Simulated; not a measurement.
# Li2PbGeS4, r2SCAN: a self-consistent calculation at fixed positions

Program: an electronic-structure code (development build), plane waves with its own PAW datasets. The cell is a known structure type with other elements put in, then strained and with its atoms displaced. It was generated, and needn't be a real material.

## Input

Lengths are in Å, energies in eV and positions fractional. Keys for the starting density, mixing and convergence are left out.

```yaml
crystal:
  lattice:
    - [-3.200028, 3.196275, 3.859779]
    - [3.175134, -3.155265, 3.804711]
    - [3.197465, 3.152702, -3.825512]
  atoms:
    - { symbol: Li, position: [0.760359, 0.251934, 0.47989] }
    - { symbol: Li, position: [0.278312, 0.778438, 0.507489] }
    - { symbol: Pb, position: [0.513537, 0.522513, 0.998682] }
    - { symbol: Ge, position: [0.009543, 0.001878, 0.007014] }
    - { symbol: S, position: [0.356772, 0.377736, 0.396054] }
    - { symbol: S, position: [0.638891, 0.018475, 0.972658] }
    - { symbol: S, position: [0.98144, 0.944523, 0.588751] }
    - { symbol: S, position: [0.033404, 0.664845, 0.028462] }
kpoints:
  mp_grid: { grid: [4, 4, 4], shift: [0.0, 0.5, 0.5] }
magnetization:
  spin_polarized: false
scf:
  occupations: { method: gaussian, width: 0.0221 }
  lower_state_search: "off"
hamiltonian:
  pseudopotentials: { kind: paw }
  xc: r2scan
basis:
  ecutwfc: 500
```

## Result

- Free energy: -20264.2527 eV per cell, -2533.0316 eV per atom (its zero depends on the PAW datasets)
- Energy extrapolated to zero smearing: -20264.2527 eV per cell
- Valence electrons: 58
- k-points at the start of the run: 32
- Spin: not polarised

Electrons near each atom are the smooth valence density's integral over a sphere (radii in Å: Li 1.40, Pb 1.40, Ge 1.40, S 1.32). The spheres may overlap, only waves up to 11 Å⁻¹ are summed, and the values aren't ionic charges.

| Atom | Electrons |
|---|---|
| Li 1 | 2.72 |
| Li 2 | 3.32 |
| Pb 3 | 11.81 |
| Ge 4 | 13.68 |
| S 5 | 5.46 |
| S 6 | 5.51 |
| S 7 | 5.41 |
| S 8 | 5.58 |

Long-wave Fourier components of the smooth valence density, as its integral over the cell times exp(-iG·r), in electrons:

| h k l | d, Å | Re | Im |
|---|---|---|---|
| 1 0 -1 | 4.916 | 4.11 | 2.89 |
| 1 0 0 | 4.915 | 4.09 | -0.32 |
| 0 1 0 | 4.884 | 4.81 | 3.09 |
| 0 1 -1 | 4.864 | 4.33 | 0.99 |
| 1 -1 0 | 4.499 | 19.4 | -0.49 |
| 0 0 1 | 4.496 | 18.4 | -0.95 |
| 1 1 -1 | 3.832 | 8.44 | -0.99 |
| 1 -1 -1 | 3.186 | 12.9 | 0.49 |
| 1 -1 1 | 3.174 | 12.6 | -0.47 |
| 2 0 -1 | 2.935 | 19.0 | -10.3 |
| 1 1 0 | 2.921 | 19.9 | 5.26 |
| 1 1 -2 | 2.912 | 20.1 | 5.31 |
| 0 2 -1 | 2.900 | 19.0 | -10.4 |
| 2 -1 -1 | 2.679 | 0.60 | -4.29 |

This state isn't known to be the ground state.
